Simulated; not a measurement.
# Ti2S2, PBE: a self-consistent calculation at fixed positions

Program: an electronic-structure code (development build), plane waves with its own PAW datasets. The cell is strained, with displaced atoms. It was generated, and needn't be a real material.

## Input

Lengths are in Å, energies in eV and positions fractional. Keys for the starting density, mixing and convergence are left out.

```yaml
crystal:
  lattice:
    - [3.32866, -0.030494, -0.00273]
    - [-1.690739, 2.889374, 0.001332]
    - [-0.005279, -7.4e-05, 6.456932]
  atoms:
    - { symbol: Ti, position: [0.229124, 0.564194, 0.253769] }
    - { symbol: Ti, position: [0.651379, 0.202221, 0.79481] }
    - { symbol: S, position: [0.974695, 0.970645, 0.01933] }
    - { symbol: S, position: [0.985664, 0.973912, 0.466868] }
kpoints:
  mp_grid: { grid: [6, 6, 3], shift: [0.0, 0.5, 0.5] }
magnetization:
  spin_polarized: false
scf:
  occupations: { method: fermi_dirac }
  lower_state_search: "off"
hamiltonian:
  pseudopotentials: { kind: paw }
  xc: pbe
basis:
  ecutwfc: 420
```

## Result

- Free energy: -6807.1686 eV per cell, -1701.7921 eV per atom (its zero depends on the PAW datasets)
- Energy extrapolated to zero smearing: -6807.1140 eV per cell
- Valence electrons: 36
- k-points at the start of the run: 54
- Spin: not polarised

Electrons near each atom are the smooth valence density's integral over a sphere (radii in Å: Ti 1.40, S 1.32). The spheres may overlap, only waves up to 11 Å⁻¹ are summed, and the values aren't ionic charges.

| Atom | Electrons |
|---|---|
| Ti 1 | 11.43 |
| Ti 2 | 11.04 |
| S 3 | 5.83 |
| S 4 | 5.62 |

Long-wave Fourier components of the smooth valence density, as its integral over the cell times exp(-iG·r), in electrons:

| h k l | d, Å | Re | Im |
|---|---|---|---|
| 0 0 1 | 6.457 | 2.74 | -2.09 |
| 0 0 2 | 3.228 | -8.71 | 5.12 |
| 1 -1 0 | 2.903 | -5.39 | 3.78 |
| 0 1 0 | 2.874 | 0.42 | -3.17 |
| 1 0 0 | 2.857 | 1.67 | -0.73 |
| 1 -1 -1 | 2.649 | -9.16 | 2.70 |
| 1 -1 1 | 2.647 | 5.85 | -3.89 |
| 0 1 -1 | 2.626 | -7.83 | -8.99 |
| 0 1 1 | 2.625 | 9.30 | 5.41 |
| 1 0 -1 | 2.615 | 10.4 | 6.94 |
| 1 0 1 | 2.612 | -12.4 | -3.34 |
| 1 -1 -2 | 2.160 | 8.42 | -0.59 |
| 1 -1 2 | 2.157 | 9.75 | -5.86 |
| 0 0 3 | 2.152 | -3.50 | 0.67 |

This state isn't known to be the ground state.
